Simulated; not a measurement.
# H2O2MgC2Cl2Cu, r2SCAN: a self-consistent calculation at fixed positions

Program: an electronic-structure code (development build), plane waves with its own PAW datasets. The cell is a stack of two films. It was generated, and needn't be a real material.

## Input

Lengths are in Å, energies in eV and positions fractional. Keys for the starting density, mixing and convergence are left out.

```yaml
crystal:
  lattice:
    - [2.937763, -0.037133, 0.06366]
    - [-1.50454, 2.838566, -0.018642]
    - [0.611148, 0.131828, 28.47439]
  atoms:
    - { symbol: H, position: [0.031794, 0.305016, 0.280354] }
    - { symbol: O, position: [0.977431, 0.278553, 0.302878] }
    - { symbol: Mg, position: [0.328837, 0.945975, 0.332962] }
    - { symbol: O, position: [0.691986, 0.628594, 0.360147] }
    - { symbol: H, position: [0.63167, 0.590467, 0.388694] }
    - { symbol: C, position: [0.352459, 0.961069, 0.44404] }
    - { symbol: C, position: [0.000197, 0.29577, 0.447454] }
    - { symbol: Cl, position: [0.934219, 0.678762, 0.905362] }
    - { symbol: Cl, position: [0.700844, 0.185638, 0.772741] }
    - { symbol: Cu, position: [0.547558, 0.928064, 0.962932] }
kpoints:
  mp_grid: { grid: [7, 6, 1], shift: [0.5, 0.0, 0.0] }
magnetization:
  spin_polarized: true
scf:
  occupations: { method: fermi_dirac, width: 0.0148 }
hamiltonian:
  pseudopotentials: { kind: paw }
  xc: r2scan
basis:
  ecutwfc: 500
```

## Result

- Free energy: -12386.9137 eV per cell, -1238.6914 eV per atom (its zero depends on the PAW datasets)
- Energy extrapolated to zero smearing: -12386.9130 eV per cell
- Valence electrons: 65
- k-points at the start of the run: 22
- Spin: collinear
- Total spin moment of the cell: about 0.4 μB

Electrons near each atom are the smooth valence density's integral over a sphere (radii in Å: H 0.66, O 0.95, Mg 1.40, C 1.06, Cl 1.28, Cu 1.40). The spheres may overlap, only waves up to 11 Å⁻¹ are summed, and the values aren't ionic charges. The spin moments are the program's own, from other spheres that don't overlap.

| Atom | Electrons | Spin moment, μB |
|---|---|---|
| H 1 | 2.35 | 0.00 |
| O 2 | 6.34 | 0.00 |
| Mg 3 | 10.68 | 0.00 |
| O 4 | 6.18 | 0.00 |
| H 5 | 1.56 | 0.00 |
| C 6 | 3.45 | 0.32 |
| C 7 | 3.45 | -0.32 |
| Cl 8 | 6.21 | -0.02 |
| Cl 9 | 5.86 | 0.44 |
| Cu 10 | 18.26 | -0.01 |

Long-wave Fourier components of the smooth valence density, as its integral over the cell times exp(-iG·r), in electrons:

| h k l | d, Å | Re | Im |
|---|---|---|---|
| 0 0 1 | 28.453 | 5.98 | -8.00 |
| 0 0 2 | 14.227 | 7.24 | 40.8 |
| 0 0 3 | 9.485 | 26.7 | 6.31 |
| 0 0 4 | 7.113 | 4.08 | 6.13 |
| 0 0 5 | 5.691 | -2.57 | 28.0 |
| 0 0 6 | 4.742 | 4.88 | 24.3 |
| 0 0 7 | 4.065 | -8.10 | -3.38 |
| 0 0 8 | 3.557 | -11.6 | 15.5 |
| 0 0 9 | 3.162 | 8.20 | 10.7 |
| 0 0 10 | 2.845 | -12.9 | 7.70 |
| 0 1 0 | 2.819 | 16.1 | 5.53 |
| 0 1 1 | 2.808 | 8.73 | 8.23 |
| 0 1 -1 | 2.803 | 10.0 | 6.68 |
| 0 1 2 | 2.771 | 2.53 | 17.6 |

This state isn't known to be the ground state.
